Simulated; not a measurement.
# Nb2Hg2Al, r2SCAN: a self-consistent calculation at fixed positions

Program: an electronic-structure code (development build), plane waves with its own PAW datasets. The cell is a crystal's, with a point defect. It was generated, and needn't be a real material.

## Input

Lengths are in Å, energies in eV and positions fractional. Keys for the starting density, mixing and convergence are left out.

```yaml
crystal:
  lattice:
    - [2.002719, 3.39231, -0.099989]
    - [-1.844035, 3.300693, -0.055243]
    - [-0.087521, -0.175301, 7.261729]
  atoms:
    - { symbol: Nb, position: [0.001151, 0.991043, 0.002005] }
    - { symbol: Nb, position: [0.982196, 0.038412, 0.501523] }
    - { symbol: Hg, position: [0.364935, 0.28813, 0.265437] }
    - { symbol: Hg, position: [0.69694, 0.673376, 0.765771] }
    - { symbol: Al, position: [0.725715, 0.649958, 0.191105] }
kpoints:
  mp_grid: { grid: [5, 6, 3], shift: [0.0, 0.0, 0.5] }
magnetization:
  spin_polarized: false
scf:
  occupations: { method: cold, width: 0.191 }
  lower_state_search: "off"
hamiltonian:
  pseudopotentials: { kind: paw }
  xc: r2scan
basis:
  ecutwfc: 500
```

## Result

- Free energy: -37318.4338 eV per cell, -7463.6868 eV per atom (its zero depends on the PAW datasets)
- Energy extrapolated to zero smearing: -37318.4287 eV per cell
- Valence electrons: 69
- k-points at the start of the run: 46
- Spin: not polarised

Electrons near each atom are the smooth valence density's integral over a sphere (radii in Å: Nb 1.40, Hg 1.40, Al 1.40). The spheres may overlap, only waves up to 11 Å⁻¹ are summed, and the values aren't ionic charges.

| Atom | Electrons |
|---|---|
| Nb 1 | 11.41 |
| Nb 2 | 11.09 |
| Hg 3 | 19.40 |
| Hg 4 | 18.84 |
| Al 5 | 3.42 |

Long-wave Fourier components of the smooth valence density, as its integral over the cell times exp(-iG·r), in electrons:

| h k l | d, Å | Re | Im |
|---|---|---|---|
| 0 0 1 | 7.254 | 0.91 | -2.17 |
| 0 0 2 | 3.627 | -12.7 | 4.51 |
| 1 0 0 | 3.401 | 1.63 | 4.38 |
| 1 1 0 | 3.341 | -2.68 | 0.10 |
| 0 1 0 | 3.266 | 4.72 | -1.87 |
| 1 0 -1 | 3.131 | 21.7 | -2.77 |
| 1 1 -1 | 3.090 | -19.5 | 0.22 |
| 1 0 1 | 3.029 | -20.2 | 5.65 |
| 0 1 -1 | 2.982 | 22.4 | 6.95 |
| 1 1 1 | 2.982 | 18.5 | -1.93 |
| 0 1 1 | 2.974 | -22.6 | 1.76 |
| 1 0 -2 | 2.536 | 21.4 | 0.72 |
| 1 1 -2 | 2.516 | 23.9 | 1.42 |
| 0 1 -2 | 2.432 | 16.7 | 1.42 |

This state isn't known to be the ground state.
